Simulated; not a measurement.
# CdBr2, r2SCAN: a self-consistent calculation at fixed positions

Program: an electronic-structure code (development build), plane waves with its own PAW datasets. The cell is a known structure type with other elements put in, at an estimated volume. It was generated, and needn't be a real material.

## Input

Lengths are in Å, energies in eV and positions fractional. Keys for the starting density, mixing and convergence are left out.

```yaml
crystal:
  lattice:
    - [4.089035, 0.0, 0.0]
    - [-2.044518, 3.541209, 0.0]
    - [0.0, -2.360803, 6.51255]
  atoms:
    - { symbol: Cd, position: [0.0, 0.0, 0.0] }
    - { symbol: Br, position: [0.25, 0.5, 0.75] }
    - { symbol: Br, position: [0.75, 0.5, 0.25] }
kpoints:
  mp_grid: { grid: [5, 5, 3], shift: [0.0, 0.5, 0.5] }
magnetization:
  spin_polarized: false
scf:
  occupations: { method: fermi_dirac }
  lower_state_search: "off"
hamiltonian:
  pseudopotentials: { kind: paw }
  xc: r2scan
basis:
  ecutwfc: 500
```

## Result

- Free energy: -13857.0293 eV per cell, -4619.0098 eV per atom (its zero depends on the PAW datasets)
- Energy extrapolated to zero smearing: -13857.0293 eV per cell
- Valence electrons: 34
- k-points at the start of the run: 24
- Spin: not polarised

Electrons near each atom are the smooth valence density's integral over a sphere (radii in Å: Cd 1.40, Br 1.40). The spheres may overlap, only waves up to 11 Å⁻¹ are summed, and the values aren't ionic charges.

| Atom | Electrons |
|---|---|
| Cd 1 | 18.46 |
| Br 2 | 6.06 |
| Br 3 | 6.06 |

Long-wave Fourier components of the smooth valence density, as its integral over the cell times exp(-iG·r), in electrons:

| h k l | d, Å | Re | Im |
|---|---|---|---|
| 0 0 1 | 6.513 | 18.0 | 0.00 |
| 0 1 -1 | 3.484 | 14.6 | 0.00 |
| 1 0 0 | 3.484 | 14.6 | 0.00 |
| 1 -1 0 | 3.484 | 14.6 | 0.00 |
| 0 1 0 | 3.329 | 7.46 | 0.00 |
| 1 0 -1 | 3.329 | 7.46 | 0.00 |
| 1 -1 1 | 3.329 | 7.46 | 0.00 |
| 0 0 2 | 3.256 | 7.56 | 0.00 |
| 0 1 -2 | 2.867 | 18.3 | 0.00 |
| 1 0 1 | 2.867 | 18.3 | 0.00 |
| 1 -1 -1 | 2.867 | 18.3 | 0.00 |
| 0 1 1 | 2.624 | 12.1 | 0.00 |
| 1 0 -2 | 2.624 | 12.1 | 0.00 |
| 1 -1 2 | 2.624 | 12.1 | 0.00 |

This state isn't known to be the ground state.
